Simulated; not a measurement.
# Sb8Co8, r2SCAN: a self-consistent calculation at fixed positions

Program: an electronic-structure code (development build), plane waves with its own PAW datasets. The cell is a slab in vacuum. It was generated, and needn't be a real material.

## Input

Lengths are in Å, energies in eV and positions fractional. Keys for the starting density, mixing and convergence are left out.

```yaml
crystal:
  lattice:
    - [3.837197, 0.0, 0.0]
    - [0.068096, 5.256513, 0.0]
    - [0.0, 0.0, 23.056697]
  atoms:
    - { symbol: Sb, position: [0.599327, 0.252434, 0.025265] }
    - { symbol: Sb, position: [0.083334, 0.229768, 0.171259] }
    - { symbol: Sb, position: [0.574138, 0.229298, 0.323288] }
    - { symbol: Sb, position: [0.08024, 0.224407, 0.474126] }
    - { symbol: Sb, position: [0.086436, 0.732882, 0.073184] }
    - { symbol: Sb, position: [0.586377, 0.726434, 0.222381] }
    - { symbol: Sb, position: [0.082769, 0.709951, 0.370498] }
    - { symbol: Sb, position: [0.580144, 0.703964, 0.518512] }
    - { symbol: Co, position: [0.579932, 0.990824, 0.124211] }
    - { symbol: Co, position: [0.074547, 0.986982, 0.271693] }
    - { symbol: Co, position: [0.587742, 0.96936, 0.419351] }
    - { symbol: Co, position: [0.086663, 0.949405, 0.568254] }
    - { symbol: Co, position: [0.584725, 0.501042, 0.120838] }
    - { symbol: Co, position: [0.084701, 0.476209, 0.272302] }
    - { symbol: Co, position: [0.586585, 0.461624, 0.419974] }
    - { symbol: Co, position: [0.082405, 0.44804, 0.56825] }
kpoints:
  mp_grid: { grid: [5, 4, 1], shift: [0.0, 0.5, 0.0] }
magnetization:
  spin_polarized: false
scf:
  occupations: { method: fermi_dirac }
  lower_state_search: "off"
hamiltonian:
  pseudopotentials: { kind: paw }
  xc: r2scan
basis:
  ecutwfc: 500
```

## Result

- Free energy: -93040.1901 eV per cell, -5815.0119 eV per atom (its zero depends on the PAW datasets)
- Energy extrapolated to zero smearing: -93039.9241 eV per cell
- Valence electrons: 256
- k-points at the start of the run: 10
- Spin: not polarised

Electrons near each atom are the smooth valence density's integral over a sphere (radii in Å: Sb 1.40, Co 1.39). The spheres may overlap, only waves up to 11 Å⁻¹ are summed, and the values aren't ionic charges.

| Atom | Electrons |
|---|---|
| Sb 1 | 12.96 |
| Sb 2 | 13.24 |
| Sb 3 | 13.30 |
| Sb 4 | 13.27 |
| Sb 5 | 13.18 |
| Sb 6 | 13.26 |
| Sb 7 | 13.27 |
| Sb 8 | 13.26 |
| Co 9 | 16.94 |
| Co 10 | 16.89 |
| Co 11 | 16.86 |
| Co 12 | 16.46 |
| Co 13 | 16.99 |
| Co 14 | 16.95 |
| Co 15 | 17.00 |
| Co 16 | 16.51 |

Long-wave Fourier components of the smooth valence density, as its integral over the cell times exp(-iG·r), in electrons:

| h k l | d, Å | Re | Im |
|---|---|---|---|
| 0 0 1 | 23.057 | -49.3 | -121 |
| 0 0 2 | 11.528 | 27.5 | -26.8 |
| 0 0 3 | 7.686 | -26.4 | -10.1 |
| 0 0 4 | 5.764 | -5.46 | -32.6 |
| 0 1 0 | 5.256 | -4.45 | -1.64 |
| 0 1 1 | 5.125 | 0.15 | -5.03 |
| 0 1 -1 | 5.125 | 3.09 | -6.31 |
| 0 1 2 | 4.783 | 2.70 | -1.58 |
| 0 1 -2 | 4.783 | -8.97 | -1.90 |
| 0 0 5 | 4.611 | -4.25 | 3.94 |
| 0 1 3 | 4.339 | -2.52 | -5.42 |
| 0 1 -3 | 4.339 | 0.74 | -6.98 |
| 0 1 4 | 3.884 | 8.04 | -3.04 |
| 0 1 -4 | 3.884 | -9.58 | -11.3 |

This state isn't known to be the ground state.
